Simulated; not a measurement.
# F2, r2SCAN: a self-consistent calculation at fixed positions

Program: an electronic-structure code (development build), plane waves with its own PAW datasets. The system is an isolated atom, molecule or cluster in a periodic box.

## Input

Lengths are in Å, energies in eV and positions fractional. Keys for the starting density, mixing and convergence are left out.

```yaml
crystal:
  lattice:
    - [12.720781, 0.0, 0.0]
    - [0.0, 12.720781, 0.0]
    - [0.0, 0.0, 12.720781]
  atoms:
    - { symbol: F, position: [0.5, 0.5, 0.427874241], spin: 1.0 }
    - { symbol: F, position: [0.5, 0.5, 0.572125759], spin: 1.0 }
kpoints:
  mp_grid: { grid: [1, 1, 1], shift: [0.0, 0.0, 0.0] }
magnetization:
  spin_polarized: true
scf:
  occupations: { method: gaussian, width: 0.0346 }
hamiltonian:
  pseudopotentials: { kind: paw }
  xc: r2scan
basis:
  ecutwfc: 500
```

## Result

- Free energy: -1612.4419 eV per cell, -806.2209 eV per atom (its zero depends on the PAW datasets)
- Energy extrapolated to zero smearing: -1612.4419 eV per cell
- Valence electrons: 14
- k-points at the start of the run: 1 (the crystal's symmetry wasn't imposed)
- Spin: collinear
- Total spin moment of the cell: about 0.0 μB

Electrons near each atom are the smooth valence density's integral over a sphere (radii in Å: F 0.96). The spheres may overlap, only waves up to 11 Å⁻¹ are summed, and the values aren't ionic charges. The spin moments are the program's own, from other spheres that don't overlap.

| Atom | Electrons | Spin moment, μB |
|---|---|---|
| F 1 | 6.30 | -0.60 |
| F 2 | 6.30 | 0.60 |

Long-wave Fourier components of the smooth valence density, as its integral over the cell times exp(-iG·r), in electrons:

| h k l | d, Å | Re | Im |
|---|---|---|---|
| 0 0 1 | 12.721 | -12.4 | 0.00 |
| 0 1 0 | 12.721 | -13.7 | 0.00 |
| 1 0 0 | 12.721 | -13.7 | 0.00 |
| 0 1 1 | 8.995 | 12.2 | 0.00 |
| 0 1 -1 | 8.995 | 12.2 | 0.00 |
| 1 0 1 | 8.995 | 12.2 | 0.00 |
| 1 0 -1 | 8.995 | 12.2 | 0.00 |
| 1 1 0 | 8.995 | 13.5 | 0.00 |
| 1 -1 0 | 8.995 | 13.5 | 0.00 |
| 1 1 1 | 7.344 | -12.0 | 0.00 |
| 1 1 -1 | 7.344 | -12.0 | 0.00 |
| 1 -1 1 | 7.344 | -12.0 | 0.00 |
| 1 -1 -1 | 7.344 | -12.0 | 0.00 |
| 0 0 2 | 6.360 | 8.14 | 0.00 |

This state isn't known to be the ground state.
